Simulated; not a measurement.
# F6TiK2, PBE: a self-consistent calculation at fixed positions

Program: an electronic-structure code (development build), plane waves with its own PAW datasets. The cell is a slab in vacuum. It was generated, and needn't be a real material.

## Input

Lengths are in Å, energies in eV and positions fractional. Keys for the starting density, mixing and convergence are left out.

```yaml
crystal:
  lattice:
    - [4.821435, 0.0, 0.0]
    - [-0.058215, 5.846043, 0.0]
    - [0.0, 0.0, 21.37336075]
  atoms:
    - { symbol: F, position: [0.256289, 0.75519, 0.56643033] }
    - { symbol: F, position: [0.235491, 0.041269, 0.43570828] }
    - { symbol: F, position: [0.242034, 0.298411, 0.56302336] }
    - { symbol: F, position: [0.759281, 0.805868, 0.39769132] }
    - { symbol: F, position: [0.755017, 0.271273, 0.40277136] }
    - { symbol: F, position: [0.76059, 0.539238, 0.52656373] }
    - { symbol: Ti, position: [0.002349, 0.529899, 0.60230868], spin: 1.0 }
    - { symbol: K, position: [0.706449, 0.03872, 0.52402834] }
    - { symbol: K, position: [0.296657, 0.533658, 0.44273913] }
kpoints:
  mp_grid: { grid: [4, 3, 1], shift: [0.5, 0.5, 0.0] }
magnetization:
  spin_polarized: true
scf:
  occupations: { method: fermi_dirac, width: 0.1042 }
hamiltonian:
  pseudopotentials: { kind: paw }
  xc: pbe
efield:
  axis: 3
  dipole_correction: true
basis:
  ecutwfc: 420
```

## Result

- Free energy: -10425.2614 eV per cell, -1158.3624 eV per atom (its zero depends on the PAW datasets)
- Energy extrapolated to zero smearing: -10425.1166 eV per cell
- Valence electrons: 72
- k-points at the start of the run: 6
- Spin: collinear
- Total spin moment of the cell: about 0.0 μB

Electrons near each atom are the smooth valence density's integral over a sphere (radii in Å: F 0.96, Ti 1.40, K 1.40). The spheres may overlap, only waves up to 11 Å⁻¹ are summed, and the values aren't ionic charges. The spin moments are the program's own, from other spheres that don't overlap.

| Atom | Electrons | Spin moment, μB |
|---|---|---|
| F 1 | 6.66 | -0.01 |
| F 2 | 6.47 | -0.47 |
| F 3 | 6.65 | -0.01 |
| F 4 | 6.41 | -0.61 |
| F 5 | 6.43 | -0.58 |
| F 6 | 6.64 | -0.01 |
| Ti 7 | 10.96 | 0.86 |
| K 8 | 7.79 | 0.00 |
| K 9 | 7.79 | 0.00 |

Long-wave Fourier components of the smooth valence density, as its integral over the cell times exp(-iG·r), in electrons:

| h k l | d, Å | Re | Im |
|---|---|---|---|
| 0 0 1 | 21.373 | -63.9 | 0.82 |
| 0 0 2 | 10.687 | 42.6 | -1.71 |
| 0 0 3 | 7.125 | -15.9 | 3.06 |
| 0 1 0 | 5.846 | -10.2 | 1.48 |
| 0 1 1 | 5.639 | 6.82 | -8.47 |
| 0 1 -1 | 5.639 | 9.92 | 6.47 |
| 0 0 4 | 5.343 | -7.57 | -5.17 |
| 0 1 2 | 5.129 | -1.22 | 11.6 |
| 0 1 -2 | 5.129 | -6.43 | -11.9 |
| 1 0 0 | 4.821 | 7.21 | -0.27 |
| 1 0 1 | 4.703 | 0.62 | 6.36 |
| 1 0 -1 | 4.703 | -11.1 | -4.59 |
| 0 1 3 | 4.519 | -4.18 | -10.1 |
| 0 1 -3 | 4.519 | 1.52 | 12.7 |

This state isn't known to be the ground state.
